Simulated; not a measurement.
# Rb2, a composed functional: a self-consistent calculation at fixed positions

Program: an electronic-structure code (development build), plane waves with its own PAW datasets. The system is an isolated atom, molecule or cluster in a periodic box.

## Input

Lengths are in Å, energies in eV and positions fractional. Keys for the starting density, mixing and convergence are left out.

```yaml
crystal:
  lattice:
    - [12.136841, 0.0, 0.0]
    - [0.0, 12.136841, 0.0]
    - [0.0, 0.0, 12.136841]
  atoms:
    - { symbol: Rb, position: [0.5, 0.5, 0.349921035], spin: 0.5 }
    - { symbol: Rb, position: [0.5, 0.5, 0.650078965], spin: 0.5 }
kpoints:
  mp_grid: { grid: [1, 1, 1], shift: [0, 0, 0] }
magnetization:
  spin_polarized: true
scf:
  occupations: { method: gaussian, width: 0.067 }
hamiltonian:
  pseudopotentials: { kind: paw }
  xc:
    exchange: pbe
    correlation: pbe
    exx: [{ coeff: 0.292, omega: 0.498 }, { coeff: 0.045 }]
basis:
  ecutwfc: 420
total_charge: 1
```

## Result

- Free energy: -6536.7481 eV per cell, -3268.3740 eV per atom (its zero depends on the PAW datasets)
- Valence electrons: 17
- k-points at the start of the run: 1
- Spin: collinear
- Total spin moment of the cell: about 1.0 μB

Electrons near each atom are the smooth valence density's integral over a sphere (radii in Å: Rb 1.40). The spheres may overlap, only waves up to 11 Å⁻¹ are summed, and the values aren't ionic charges. The spin moments are the program's own, from other spheres that don't overlap.

| Atom | Electrons | Spin moment, μB |
|---|---|---|
| Rb 1 | 7.43 | 0.10 |
| Rb 2 | 7.43 | 0.10 |

Long-wave Fourier components of the smooth valence density, as its integral over the cell times exp(-iG·r), in electrons:

| h k l | d, Å | Re | Im |
|---|---|---|---|
| 0 0 1 | 12.137 | -9.69 | 0.00 |
| 0 1 0 | 12.137 | -16.1 | 0.00 |
| 1 0 0 | 12.137 | -16.1 | 0.00 |
| 0 1 1 | 8.582 | 9.18 | 0.00 |
| 0 1 -1 | 8.582 | 9.18 | 0.00 |
| 1 0 1 | 8.582 | 9.18 | 0.00 |
| 1 0 -1 | 8.582 | 9.18 | 0.00 |
| 1 1 0 | 8.582 | 15.4 | 0.00 |
| 1 -1 0 | 8.582 | 15.4 | 0.00 |
| 1 1 1 | 7.007 | -8.72 | 0.00 |
| 1 1 -1 | 7.007 | -8.72 | 0.00 |
| 1 -1 1 | 7.007 | -8.72 | 0.00 |
| 1 -1 -1 | 7.007 | -8.72 | 0.00 |
| 0 0 2 | 6.068 | -3.96 | 0.00 |

This state isn't known to be the ground state.
